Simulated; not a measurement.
# Ag2Te6Fe2, a composed functional: a self-consistent calculation at fixed positions

Program: an electronic-structure code (development build), plane waves with its own PAW datasets. The cell is a known structure type with other elements put in, then strained and with its atoms displaced. It was generated, and needn't be a real material.

## Input

Lengths are in Å, energies in eV and positions fractional. Keys for the starting density, mixing and convergence are left out.

```yaml
crystal:
  lattice:
    - [7.530884, -0.026968, 0.089876]
    - [-0.013198, 3.537212, -0.055855]
    - [-3.211389, -0.133145, 9.185136]
  atoms:
    - { symbol: Ag, position: [0.345335, 0.271147, 0.303149] }
    - { symbol: Ag, position: [0.64629, 0.845079, 0.681087] }
    - { symbol: Te, position: [0.900579, 0.35152, 0.203823] }
    - { symbol: Te, position: [0.063557, 0.879431, 0.821917] }
    - { symbol: Te, position: [0.512411, 0.873543, 0.176791] }
    - { symbol: Te, position: [0.538188, 0.330671, 0.853577] }
    - { symbol: Te, position: [0.702152, 0.373385, 0.51701] }
    - { symbol: Te, position: [0.306574, 0.850272, 0.519426] }
    - { symbol: Fe, position: [0.113206, 0.75211, 0.08222] }
    - { symbol: Fe, position: [0.88083, 0.460923, 0.905148] }
kpoints:
  mp_grid: { grid: [3, 5, 2], shift: [0.0, 0.0, 0.5] }
magnetization:
  spin_polarized: false
scf:
  occupations: { method: fermi_dirac }
  lower_state_search: "off"
hamiltonian:
  pseudopotentials: { kind: paw }
  xc: { exchange: { slater: 0.78, b88: 0.22 }, correlation: pbesol }
basis:
  ecutwfc: 420
```

## Result

- Free energy: -64724.1954 eV per cell, -6472.4195 eV per atom (its zero depends on the PAW datasets)
- Energy extrapolated to zero smearing: -64723.9875 eV per cell
- Valence electrons: 166
- k-points at the start of the run: 15
- Spin: not polarised

Electrons near each atom are the smooth valence density's integral over a sphere (radii in Å: Ag 1.40, Te 1.40, Fe 1.40). The spheres may overlap, only waves up to 11 Å⁻¹ are summed, and the values aren't ionic charges.

| Atom | Electrons |
|---|---|
| Ag 1 | 18.27 |
| Ag 2 | 18.57 |
| Te 3 | 13.93 |
| Te 4 | 14.17 |
| Te 5 | 14.07 |
| Te 6 | 14.08 |
| Te 7 | 14.19 |
| Te 8 | 14.06 |
| Fe 9 | 15.58 |
| Fe 10 | 15.93 |

Long-wave Fourier components of the smooth valence density, as its integral over the cell times exp(-iG·r), in electrons:

| h k l | d, Å | Re | Im |
|---|---|---|---|
| 0 0 1 | 9.219 | 9.34 | 1.39 |
| 1 0 0 | 7.138 | -10.7 | 7.40 |
| 1 0 -1 | 6.789 | 55.0 | -0.56 |
| 1 0 1 | 4.933 | 4.07 | 2.46 |
| 0 0 2 | 4.610 | -15.0 | -1.84 |
| 1 0 -2 | 4.598 | 3.09 | -8.84 |
| 2 0 -1 | 3.756 | 6.84 | -4.94 |
| 2 0 0 | 3.569 | 7.96 | -3.49 |
| 0 1 0 | 3.536 | -3.42 | 5.17 |
| 1 0 2 | 3.408 | 14.2 | 2.21 |
| 2 0 -2 | 3.394 | 0.48 | -10.9 |
| 0 1 -1 | 3.337 | 6.55 | 1.45 |
| 0 1 1 | 3.267 | -24.9 | 9.30 |
| 1 0 -3 | 3.220 | 6.07 | 1.71 |

This state isn't known to be the ground state.
